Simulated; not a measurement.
# Zn6Ga2, a composed functional: a self-consistent calculation at fixed positions

Program: an electronic-structure code (development build), plane waves with its own PAW datasets. The cell is a known structure type with other elements put in, then strained and with its atoms displaced. It was generated, and needn't be a real material.

## Input

Lengths are in Å, energies in eV and positions fractional. Keys for the starting density, mixing and convergence are left out.

```yaml
crystal:
  lattice:
    - [4.764938, 0.132524, -0.132813]
    - [0.132524, 4.828561, -0.015841]
    - [-0.132813, -0.015841, 4.833782]
  atoms:
    - { symbol: Zn, position: [0.233106, 0.00872, 0.534453] }
    - { symbol: Zn, position: [0.5506, 0.807917, 0.984373] }
    - { symbol: Zn, position: [0.701583, 0.966927, 0.524791] }
    - { symbol: Zn, position: [0.530854, 0.253424, 0.983075] }
    - { symbol: Zn, position: [0.951346, 0.485529, 0.740183] }
    - { symbol: Zn, position: [0.999803, 0.452036, 0.182903] }
    - { symbol: Ga, position: [0.006701, 0.027698, 0.930463] }
    - { symbol: Ga, position: [0.539251, 0.430736, 0.493634] }
kpoints:
  mp_grid: { grid: [4, 4, 4], shift: [0.0, 0.0, 0.0] }
magnetization:
  spin_polarized: false
scf:
  occupations: { method: fermi_dirac }
  lower_state_search: "off"
hamiltonian:
  pseudopotentials: { kind: paw }
  xc: { exchange: { slater: 0.11, pbe: 0.89 }, correlation: pbe }
basis:
  ecutwfc: 420
```

## Result

- Free energy: -27381.8575 eV per cell, -3422.7322 eV per atom (its zero depends on the PAW datasets)
- Energy extrapolated to zero smearing: -27381.8147 eV per cell
- Valence electrons: 98
- k-points at the start of the run: 36
- Spin: not polarised

Electrons near each atom are the smooth valence density's integral over a sphere (radii in Å: Zn 1.40, Ga 1.40). The spheres may overlap, only waves up to 11 Å⁻¹ are summed, and the values aren't ionic charges.

| Atom | Electrons |
|---|---|
| Zn 1 | 11.66 |
| Zn 2 | 11.62 |
| Zn 3 | 11.75 |
| Zn 4 | 11.78 |
| Zn 5 | 11.80 |
| Zn 6 | 11.58 |
| Ga 7 | 12.56 |
| Ga 8 | 12.40 |

Long-wave Fourier components of the smooth valence density, as its integral over the cell times exp(-iG·r), in electrons:

| h k l | d, Å | Re | Im |
|---|---|---|---|
| 0 0 1 | 4.828 | 2.79 | 11.0 |
| 0 1 0 | 4.823 | 4.57 | -9.66 |
| 1 0 0 | 4.754 | -1.42 | 10.0 |
| 1 0 -1 | 3.485 | 8.23 | -0.98 |
| 1 1 0 | 3.483 | -5.62 | -5.84 |
| 0 1 -1 | 3.420 | 1.14 | -7.31 |
| 0 1 1 | 3.405 | -1.11 | 6.49 |
| 1 0 1 | 3.298 | 3.47 | 4.67 |
| 1 -1 0 | 3.296 | -1.66 | -3.85 |
| 1 1 -1 | 2.885 | -5.74 | -3.67 |
| 1 -1 -1 | 2.768 | -7.55 | 5.05 |
| 1 1 1 | 2.768 | -1.19 | 0.45 |
| 1 -1 1 | 2.679 | -0.16 | 9.90 |
| 0 0 2 | 2.414 | 28.9 | -2.05 |

This state isn't known to be the ground state.
